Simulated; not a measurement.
# Ni6MoSb2, PBE: a self-consistent calculation at fixed positions

Program: an electronic-structure code (development build), plane waves with its own PAW datasets. The cell is a known structure type with other elements put in, then strained and with its atoms displaced. It was generated, and needn't be a real material.

## Input

Lengths are in Å, energies in eV and positions fractional. Keys for the starting density, mixing and convergence are left out.

```yaml
crystal:
  lattice:
    - [3.33356, 5.84962, -0.225404]
    - [-3.430407, 5.905535, -0.092057]
    - [-0.071639, -0.098469, 3.692444]
  atoms:
    - { symbol: Ni, position: [0.246811, 0.781403, 0.024084] }
    - { symbol: Ni, position: [0.761006, 0.992366, 0.009833] }
    - { symbol: Ni, position: [0.987719, 0.249439, 0.995764] }
    - { symbol: Mo, position: [0.998877, 0.002086, 0.492631] }
    - { symbol: Ni, position: [0.622188, 0.39724, 0.495185] }
    - { symbol: Ni, position: [0.405377, 0.989041, 0.484689] }
    - { symbol: Ni, position: [0.004099, 0.613306, 0.463805] }
    - { symbol: Sb, position: [0.321108, 0.336578, 0.012954] }
    - { symbol: Sb, position: [0.674109, 0.662322, 0.989935] }
kpoints:
  mp_grid: { grid: [3, 3, 5], shift: [0.0, 0.0, 0.5] }
magnetization:
  spin_polarized: false
scf:
  occupations: { method: fermi_dirac }
  lower_state_search: "off"
hamiltonian:
  pseudopotentials: { kind: paw }
  xc: pbe
basis:
  ecutwfc: 420
```

## Result

- Free energy: -52961.0494 eV per cell, -5884.5610 eV per atom (its zero depends on the PAW datasets)
- Energy extrapolated to zero smearing: -52960.9058 eV per cell
- Valence electrons: 152
- k-points at the start of the run: 23
- Spin: not polarised

Electrons near each atom are the smooth valence density's integral over a sphere (radii in Å: Ni 1.38, Mo 1.40, Sb 1.40). The spheres may overlap, only waves up to 11 Å⁻¹ are summed, and the values aren't ionic charges.

| Atom | Electrons |
|---|---|
| Ni 1 | 17.68 |
| Ni 2 | 17.66 |
| Ni 3 | 17.72 |
| Mo 4 | 12.78 |
| Ni 5 | 17.39 |
| Ni 6 | 17.39 |
| Ni 7 | 17.44 |
| Sb 8 | 13.12 |
| Sb 9 | 13.27 |

Long-wave Fourier components of the smooth valence density, as its integral over the cell times exp(-iG·r), in electrons:

| h k l | d, Å | Re | Im |
|---|---|---|---|
| 0 1 0 | 5.904 | 9.18 | 2.27 |
| 1 1 0 | 5.871 | 7.37 | -4.28 |
| 1 0 0 | 5.813 | 9.36 | 2.96 |
| 0 0 1 | 3.686 | 11.5 | -8.62 |
| 1 2 0 | 3.414 | -2.72 | -4.33 |
| 1 -1 0 | 3.380 | -6.75 | -4.66 |
| 2 1 0 | 3.361 | -1.42 | 8.38 |
| 1 0 -1 | 3.203 | 9.81 | 1.27 |
| 1 1 -1 | 3.201 | 0.96 | -2.10 |
| 0 1 1 | 3.138 | 9.87 | -1.30 |
| 0 1 -1 | 3.116 | 3.44 | -0.92 |
| 1 1 1 | 3.048 | 7.68 | -0.78 |
| 1 0 1 | 3.030 | 4.09 | -2.29 |
| 0 2 0 | 2.952 | 6.04 | 7.65 |

This state isn't known to be the ground state.
